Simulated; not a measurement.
# O6Ba2B2Ca, PBE: a self-consistent calculation at fixed positions

Program: an electronic-structure code (development build), plane waves with its own PAW datasets. The cell is strained, with displaced atoms. It was generated, and needn't be a real material.

## Input

Lengths are in Å, energies in eV and positions fractional. Keys for the starting density, mixing and convergence are left out.

```yaml
crystal:
  lattice:
    - [0.026099, 5.446099, -0.017256]
    - [4.831642, -2.699901, 0.007633]
    - [-1.557285, 2.733907, -5.84208]
  atoms:
    - { symbol: O, position: [0.273953, 0.374648, 0.804991] }
    - { symbol: O, position: [0.690413, 0.563899, 0.169522] }
    - { symbol: Ba, position: [0.218373, 0.726721, 0.308016] }
    - { symbol: Ba, position: [0.815395, 0.277734, 0.672825] }
    - { symbol: O, position: [0.32048, 0.791074, 0.745683] }
    - { symbol: O, position: [0.236316, 0.228, 0.262501] }
    - { symbol: O, position: [0.640232, 0.227866, 0.292389] }
    - { symbol: O, position: [0.735126, 0.76224, 0.708331] }
    - { symbol: B, position: [0.443897, 0.632331, 0.751032] }
    - { symbol: B, position: [0.584607, 0.378987, 0.249232] }
    - { symbol: Ca, position: [0.976005, 0.010294, 0.983828] }
kpoints:
  mp_grid: { grid: [4, 4, 3], shift: [0.0, 0.5, 0.0] }
magnetization:
  spin_polarized: false
scf:
  occupations: { method: fermi_dirac }
  lower_state_search: "off"
hamiltonian:
  pseudopotentials: { kind: paw }
  xc: pbe
basis:
  ecutwfc: 420
```

## Result

- Free energy: -17444.8590 eV per cell, -1585.8963 eV per atom (its zero depends on the PAW datasets)
- Energy extrapolated to zero smearing: -17444.8590 eV per cell
- Valence electrons: 72
- k-points at the start of the run: 24
- Spin: not polarised

Electrons near each atom are the smooth valence density's integral over a sphere (radii in Å: O 0.95, Ba 1.40, B 1.15, Ca 1.40). The spheres may overlap, only waves up to 11 Å⁻¹ are summed, and the values aren't ionic charges.

| Atom | Electrons |
|---|---|
| O 1 | 5.86 |
| O 2 | 6.11 |
| Ba 3 | 7.39 |
| Ba 4 | 7.40 |
| O 5 | 5.87 |
| O 6 | 5.71 |
| O 7 | 6.08 |
| O 8 | 5.91 |
| B 9 | 5.65 |
| B 10 | 7.03 |
| Ca 11 | 8.59 |

Long-wave Fourier components of the smooth valence density, as the integral over the cell of the density times exp(-iG·r), in electrons:

| h k l | d, Å | Re | Im |
|---|---|---|---|
| 0 0 1 | 5.834 | 3.35 | 0.83 |
| 0 1 0 | 4.678 | -2.82 | -2.34 |
| 1 0 0 | 4.588 | -1.11 | -0.13 |
| 1 -1 1 | 4.566 | -1.71 | 1.63 |
| 0 1 -1 | 4.224 | 11.6 | -1.62 |
| 1 0 1 | 4.202 | 4.85 | 1.78 |
| 1 -1 0 | 4.157 | 6.14 | 0.51 |
| 0 1 1 | 3.260 | -5.75 | 1.68 |
| 1 -1 2 | 3.214 | 2.25 | -0.67 |
| 1 0 -1 | 3.208 | 3.55 | -2.63 |
| 0 0 2 | 2.917 | -23.9 | 0.14 |
| 1 0 2 | 2.834 | 23.1 | 4.29 |
| 0 1 -2 | 2.827 | 5.13 | -2.32 |
| 1 -1 -1 | 2.811 | 22.1 | 0.00 |

This state isn't known to be the ground state.
